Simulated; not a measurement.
# Pt2Si2Nd, PBE: a self-consistent calculation at fixed positions

Program: an electronic-structure code (development build), plane waves with its own PAW datasets. The cell is strained, with displaced atoms. It was generated, and needn't be a real material.

## Input

Lengths are in Å, energies in eV and positions fractional. Keys for the starting density, mixing and convergence are left out.

```yaml
crystal:
  lattice:
    - [0.079854, 4.211971, -0.044466]
    - [4.167315, 0.079854, 0.043309]
    - [2.07355, 2.197283, -4.853097]
  symmetry: { detect: false, time_reversal: true }
  atoms:
    - { symbol: Pt, position: [0.74272, 0.227665, 0.508282] }
    - { symbol: Pt, position: [0.228416, 0.754404, 0.499495] }
    - { symbol: Si, position: [0.367077, 0.40615, 0.24194] }
    - { symbol: Si, position: [0.641996, 0.65443, 0.748848] }
    - { symbol: Nd, position: [0.032385, 0.998243, 0.983948], spin: 3.0 }
kpoints:
  mp_grid: { grid: [5, 5, 4], shift: [0.0, 0.0, 0.0] }
magnetization:
  spin_polarized: true
scf:
  occupations: { method: gaussian, width: 0.1071 }
  lower_state_search: "off"
hamiltonian:
  pseudopotentials: { kind: paw }
  xc: pbe
basis:
  ecutwfc: 420
```

## Result

- Free energy: -33652.8873 eV per cell, -6730.5775 eV per atom (its zero depends on the PAW datasets)
- Energy extrapolated to zero smearing: -33652.8759 eV per cell
- Valence electrons: 58
- k-points at the start of the run: 51
- Spin: collinear
- Total spin moment of the cell: about 3.3 μB

Electrons near each atom are the smooth valence density's integral over a sphere (radii in Å: Pt 1.40, Si 1.40, Nd 1.40). The spheres may overlap, only waves up to 11 Å⁻¹ are summed, and the values aren't ionic charges. The spin moments are the program's own, from other spheres that don't overlap.

| Atom | Electrons | Spin moment, μB |
|---|---|---|
| Pt 1 | 17.34 | 0.01 |
| Pt 2 | 17.35 | 0.01 |
| Si 3 | 3.88 | 0.00 |
| Si 4 | 4.14 | 0.00 |
| Nd 5 | 11.61 | 3.15 |

Long-wave Fourier components of the smooth valence density, as its integral over the cell times exp(-iG·r), in electrons:

| h k l | d, Å | Re | Im |
|---|---|---|---|
| 0 0 1 | 4.851 | -19.1 | 1.76 |
| 1 0 1 | 3.892 | 3.72 | -1.04 |
| 0 1 0 | 3.857 | 8.17 | 0.75 |
| 1 0 0 | 3.831 | 7.12 | -1.57 |
| 0 1 1 | 3.797 | 4.34 | 1.34 |
| 1 1 1 | 3.019 | -13.0 | -3.78 |
| 1 -1 0 | 2.905 | -12.9 | -1.71 |
| 1 0 2 | 2.592 | 7.97 | 0.08 |
| 0 1 -1 | 2.581 | 4.02 | -0.84 |
| 1 1 2 | 2.563 | 23.6 | 1.88 |
| 1 1 0 | 2.563 | 23.2 | 1.77 |
| 1 0 -1 | 2.538 | 5.43 | -1.64 |
| 0 1 2 | 2.528 | 6.23 | 0.97 |
| 1 -1 1 | 2.526 | 23.0 | -0.39 |

This state isn't known to be the ground state. An open f shell has many self-consistent states, and a run often ends in a higher one.
